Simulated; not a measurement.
# B2YCo3, PBE with spin-orbit coupling: a self-consistent calculation at fixed positions

Program: an electronic-structure code (development build), plane waves with its own PAW datasets. The cell is a known structure type with other elements put in, at an estimated volume. It was generated, and needn't be a real material.

## Input

Lengths are in Å, energies in eV and positions fractional. Keys for the starting density, mixing and convergence are left out.

```yaml
crystal:
  lattice:
    - [2.610287, 4.516104, 0.0]
    - [2.610287, -4.516104, 0.0]
    - [0.01975, 0.0, -2.978313]
  atoms:
    - { symbol: B, position: [0.332, 0.668, 0.0] }
    - { symbol: B, position: [0.668, 0.332, 0.0] }
    - { symbol: "Y", position: [0.0, 0.0, 0.0] }
    - { symbol: Co, position: [0.5, 0.0, 0.5], spin: 3, spin_axis: [0.50042, 0.86578, 0.0] }
    - { symbol: Co, position: [0.0, 0.5, 0.5], spin: 3, spin_axis: [0.50042, 0.86578, 0.0] }
    - { symbol: Co, position: [0.5, 0.5, 0.5], spin: 3, spin_axis: [0.50042, 0.86578, 0.0] }
kpoints:
  mp_grid: { grid: [4, 4, 6], shift: [0.0, 0.0, 0.5] }
magnetization:
  noncollinear: true
  spin_orbit: true
scf:
  occupations: { method: fermi_dirac }
hamiltonian:
  pseudopotentials: { kind: paw_fr }
  xc: pbe
basis:
  ecutwfc: 420
```

## Result

- Free energy: -19543.1696 eV per cell, -3257.1949 eV per atom (its zero depends on the PAW datasets)
- Energy extrapolated to zero smearing: -19543.1073 eV per cell
- Valence electrons: 68
- k-points at the start of the run: 48
- Spin: spinor wavefunctions, with every site's spin moment under 0.01 μB

Electrons near each atom are the smooth valence density's integral over a sphere (radii in Å: B 1.15, Y 1.40, Co 1.39). The spheres may overlap, only waves up to 11 Å⁻¹ are summed, and the values aren't ionic charges.

| Atom | Electrons |
|---|---|
| B 1 | 2.87 |
| B 2 | 2.87 |
| Y 3 | 8.98 |
| Co 4 | 17.16 |
| Co 5 | 17.16 |
| Co 6 | 17.13 |

Long-wave Fourier components of the smooth valence density, as its integral over the cell times exp(-iG·r), in electrons:

| h k l | d, Å | Re | Im |
|---|---|---|---|
| 0 1 0 | 4.520 | -9.23 | 0.00 |
| 1 0 0 | 4.520 | -9.23 | 0.00 |
| 1 -1 0 | 4.516 | -9.32 | 0.00 |
| 0 0 1 | 2.978 | -29.8 | 0.00 |
| 1 1 0 | 2.610 | -5.27 | 0.00 |
| 1 -2 0 | 2.608 | -5.27 | 0.00 |
| 2 -1 0 | 2.608 | -5.27 | 0.00 |
| 0 1 1 | 2.494 | 14.5 | 0.00 |
| 1 0 1 | 2.494 | 14.5 | 0.00 |
| 1 -1 1 | 2.486 | 14.4 | 0.00 |
| 1 -1 -1 | 2.486 | 14.4 | 0.00 |
| 0 1 -1 | 2.480 | 14.4 | 0.00 |
| 1 0 -1 | 2.480 | 14.4 | 0.00 |
| 0 2 0 | 2.260 | 34.3 | 0.00 |

This state isn't known to be the ground state.
